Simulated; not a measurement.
# V2N2, PBEsol: a self-consistent calculation at fixed positions

Program: an electronic-structure code (development build), plane waves with its own PAW datasets. The cell is a known structure type with other elements put in, at an estimated volume. It was generated, and needn't be a real material.

## Input

Lengths are in Å, energies in eV and positions fractional. Keys for the starting density, mixing and convergence are left out.

```yaml
crystal:
  lattice:
    - [4.31944549, 2.15972275, 2.15972275]
    - [2.15972275, 4.31944549, 2.15972275]
    - [2.15972275, 2.15972275, 4.31944549]
  atoms:
    - { symbol: V, position: [0.0, 0.0, 0.0], spin: 2.0 }
    - { symbol: V, position: [0.5, 0.5, 0.5], spin: 2.0 }
    - { symbol: "N", position: [0.25, 0.25, 0.25] }
    - { symbol: "N", position: [0.75, 0.75, 0.75] }
kpoints:
  mp_grid: { grid: [7, 7, 7], shift: [0.5, 0.5, 0.5] }
magnetization:
  spin_polarized: true
scf:
  occupations: { method: fermi_dirac, width: 0.0744 }
hamiltonian:
  pseudopotentials: { kind: paw }
  xc: pbesol
basis:
  ecutwfc: 420
```

## Result

- Free energy: -6531.2672 eV per cell, -1632.8168 eV per atom (its zero depends on the PAW datasets)
- Energy extrapolated to zero smearing: -6531.2313 eV per cell
- Valence electrons: 36
- k-points at the start of the run: 172 (the crystal's symmetry wasn't imposed)
- Spin: collinear
- Total spin moment of the cell: about 0.0 μB

Electrons near each atom are the smooth valence density's integral over a sphere (radii in Å: V 1.40, N 1.02). The spheres may overlap, only waves up to 11 Å⁻¹ are summed, and the values aren't ionic charges. The spin moments are the program's own, from other spheres that don't overlap.

| Atom | Electrons | Spin moment, μB |
|---|---|---|
| V 1 | 12.47 | -0.85 |
| V 2 | 12.47 | 0.85 |
| N 3 | 4.88 | 0.00 |
| N 4 | 4.88 | 0.00 |

Long-wave Fourier components of the smooth valence density, as its integral over the cell times exp(-iG·r), in electrons:

| h k l | d, Å | Re | Im |
|---|---|---|---|
| 2 2 2 | 2.494 | 8.64 | 0.00 |
| 0 1 1 | 2.494 | 8.62 | 0.00 |
| 1 0 1 | 2.494 | 8.62 | 0.00 |
| 1 1 0 | 2.494 | 8.62 | 0.00 |
| 1 1 2 | 2.160 | 17.0 | 0.00 |
| 1 2 1 | 2.160 | 17.0 | 0.00 |
| 2 1 1 | 2.160 | 17.0 | 0.00 |
| 2 3 3 | 1.527 | 9.84 | 0.00 |
| 3 2 3 | 1.527 | 9.84 | 0.00 |
| 3 3 2 | 1.527 | 9.84 | 0.00 |
| 0 1 -1 | 1.527 | 9.82 | 0.00 |
| 1 0 -1 | 1.527 | 9.82 | 0.00 |
| 1 -1 0 | 1.527 | 9.82 | 0.00 |
| 3 3 4 | 1.302 | 4.34 | 0.00 |

This state isn't known to be the ground state.
